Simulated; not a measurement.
# F8Ag2Na2, a composed functional: a self-consistent calculation at fixed positions

Program: an electronic-structure code (development build), plane waves with its own PAW datasets. The cell is strained, with displaced atoms. It was generated, and needn't be a real material.

## Input

Lengths are in Å, energies in eV and positions fractional. Keys for the starting density, mixing and convergence are left out.

```yaml
crystal:
  lattice:
    - [0.005589, 5.527935, -0.013447]
    - [5.532532, 0.005589, -0.005804]
    - [2.774592, 2.779578, -5.268808]
  atoms:
    - { symbol: F, position: [0.796625, 0.278664, 0.780433] }
    - { symbol: F, position: [0.302855, 0.421418, 0.761277] }
    - { symbol: F, position: [0.474845, 0.948372, 0.74755] }
    - { symbol: F, position: [0.949588, 0.794365, 0.753562] }
    - { symbol: F, position: [0.710462, 0.533109, 0.249459] }
    - { symbol: F, position: [0.197946, 0.72061, 0.248928] }
    - { symbol: F, position: [0.051097, 0.188922, 0.263938] }
    - { symbol: F, position: [0.527928, 0.060103, 0.262176] }
    - { symbol: Ag, position: [0.525182, 0.988193, 0.996849] }
    - { symbol: Ag, position: [0.00202, 0.48137, 0.012522] }
    - { symbol: Na, position: [0.206394, 0.216519, 0.54404] }
    - { symbol: Na, position: [0.740389, 0.723611, 0.500352] }
kpoints:
  mp_grid: { grid: [4, 4, 4], shift: [0.5, 0.0, 0.5] }
magnetization:
  spin_polarized: false
scf:
  occupations: { method: gaussian, width: 0.0233 }
  lower_state_search: "off"
hamiltonian:
  pseudopotentials: { kind: paw }
  xc: { exchange: { pbe: 0.57, b88: 0.43 }, correlation: pbe }
basis:
  ecutwfc: 420
```

## Result

- Free energy: -24640.5741 eV per cell, -2053.3812 eV per atom (its zero depends on the PAW datasets)
- Energy extrapolated to zero smearing: -24640.5741 eV per cell
- Valence electrons: 112
- k-points at the start of the run: 32
- Spin: not polarised

Electrons near each atom are the smooth valence density's integral over a sphere (radii in Å: F 0.96, Ag 1.40, Na 1.40). The spheres may overlap, only waves up to 11 Å⁻¹ are summed, and the values aren't ionic charges.

| Atom | Electrons |
|---|---|
| F 1 | 6.80 |
| F 2 | 6.69 |
| F 3 | 6.71 |
| F 4 | 6.68 |
| F 5 | 6.73 |
| F 6 | 6.70 |
| F 7 | 6.70 |
| F 8 | 6.67 |
| Ag 9 | 19.01 |
| Ag 10 | 18.73 |
| Na 11 | 8.34 |
| Na 12 | 8.27 |

Long-wave Fourier components of the smooth valence density, as the integral over the cell of the density times exp(-iG·r), in electrons:

| h k l | d, Å | Re | Im |
|---|---|---|---|
| 0 0 1 | 5.259 | 17.5 | 1.11 |
| 1 0 1 | 4.903 | -0.79 | 0.87 |
| 0 1 1 | 4.901 | 0.66 | 0.58 |
| 0 1 0 | 4.892 | 2.41 | -2.41 |
| 1 0 0 | 4.883 | 1.58 | 2.80 |
| 1 1 1 | 3.914 | -25.7 | 1.98 |
| 1 -1 0 | 3.906 | -23.4 | 2.74 |
| 1 1 2 | 3.147 | -37.9 | 0.68 |
| 1 -1 1 | 3.139 | -42.3 | 8.68 |
| 1 -1 -1 | 3.133 | -35.4 | 0.98 |
| 1 1 0 | 3.133 | -38.4 | -4.42 |
| 1 0 2 | 2.967 | -3.19 | 0.50 |
| 0 1 2 | 2.964 | -1.63 | 3.29 |
| 0 1 -1 | 2.959 | -3.26 | -3.03 |

This state isn't known to be the ground state.
